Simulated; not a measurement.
# Co2Nd2Ge2, PBEsol: a self-consistent calculation at fixed positions

Program: an electronic-structure code (development build), plane waves with its own PAW datasets. The cell is a known structure type with other elements put in, at an estimated volume. It was generated, and needn't be a real material.

## Input

Lengths are in Å, energies in eV and positions fractional. Keys for the starting density, mixing and convergence are left out.

```yaml
crystal:
  lattice:
    - [4.10143171, 0.0, 0.0]
    - [0.0, 4.10143171, 0.0]
    - [0.0, 0.0, 6.87288136]
  atoms:
    - { symbol: Co, position: [0.0, 0.0, 0.0], spin: 3, spin_axis: [-0.04169, -0.79867, 0.60032] }
    - { symbol: Co, position: [0.5, 0.5, 0.0], spin: 3, spin_axis: [-0.71265, 0.07966, -0.69698] }
    - { symbol: Nd, position: [0.0, 0.5, 0.33], spin: 3, spin_axis: [0.38434, 0.58431, -0.71475] }
    - { symbol: Nd, position: [0.5, 0.0, 0.67], spin: 3, spin_axis: [0.35936, -0.61434, 0.70246] }
    - { symbol: Ge, position: [0.0, 0.5, 0.83] }
    - { symbol: Ge, position: [0.5, 0.0, 0.17] }
kpoints:
  mp_grid: { grid: [5, 5, 3], shift: [0.5, 0.5, 0.0] }
magnetization:
  noncollinear: true
  spin_orbit: false
scf:
  occupations: { method: gaussian, width: 0.0112 }
hamiltonian:
  pseudopotentials: { kind: paw }
  xc: pbesol
basis:
  ecutwfc: 420
```

## Result

- Free energy: -33167.4847 eV per cell, -5527.9141 eV per atom (its zero depends on the PAW datasets)
- Energy extrapolated to zero smearing: -33167.4845 eV per cell
- Valence electrons: 90
- k-points at the start of the run: 27
- Spin: spinor wavefunctions
- Total spin moment of the cell: about (5.8, -0.7, 0.8) μB

Electrons near each atom are the smooth valence density's integral over a sphere (radii in Å: Co 1.39, Nd 1.40, Ge 1.40). The spheres may overlap, only waves up to 11 Å⁻¹ are summed, and the values aren't ionic charges. The spin moments are the program's own, under a smooth weight round each atom that overlaps its neighbours', so an atom can show some of a neighbour's spin and they needn't add up to the total.

| Atom | Electrons | Spin moment (x, y, z), μB |
|---|---|---|
| Co 1 | 16.91 | -0.54, 0.06, -0.08 |
| Co 2 | 16.91 | -0.56, 0.07, -0.08 |
| Nd 3 | 11.64 | 3.01, -0.35, 0.43 |
| Nd 4 | 11.64 | 3.02, -0.36, 0.43 |
| Ge 5 | 13.30 | -0.01, 0.00, 0.00 |
| Ge 6 | 13.30 | -0.01, 0.00, 0.00 |

Long-wave Fourier components of the smooth valence density, as its integral over the cell times exp(-iG·r), in electrons:

| h k l | d, Å | Re | Im |
|---|---|---|---|
| 0 0 1 | 6.873 | 33.0 | 0.00 |
| 0 1 1 | 3.522 | 0.00 | -4.71 |
| 0 1 -1 | 3.522 | 0.00 | 4.71 |
| 1 0 1 | 3.522 | 0.01 | 4.71 |
| 1 0 -1 | 3.522 | 0.01 | -4.71 |
| 0 0 2 | 3.436 | 7.20 | -0.01 |
| 1 1 0 | 2.900 | -6.74 | 0.00 |
| 1 -1 0 | 2.900 | -6.74 | 0.00 |
| 1 1 1 | 2.672 | 20.4 | 0.01 |
| 1 1 -1 | 2.672 | 20.4 | -0.01 |
| 1 -1 1 | 2.672 | 20.4 | 0.01 |
| 1 -1 -1 | 2.672 | 20.4 | -0.01 |
| 0 1 2 | 2.634 | 0.01 | -24.3 |
| 0 1 -2 | 2.634 | 0.01 | 24.3 |

This state isn't known to be the ground state. An open f shell has many self-consistent states, and a run often ends in a higher one.
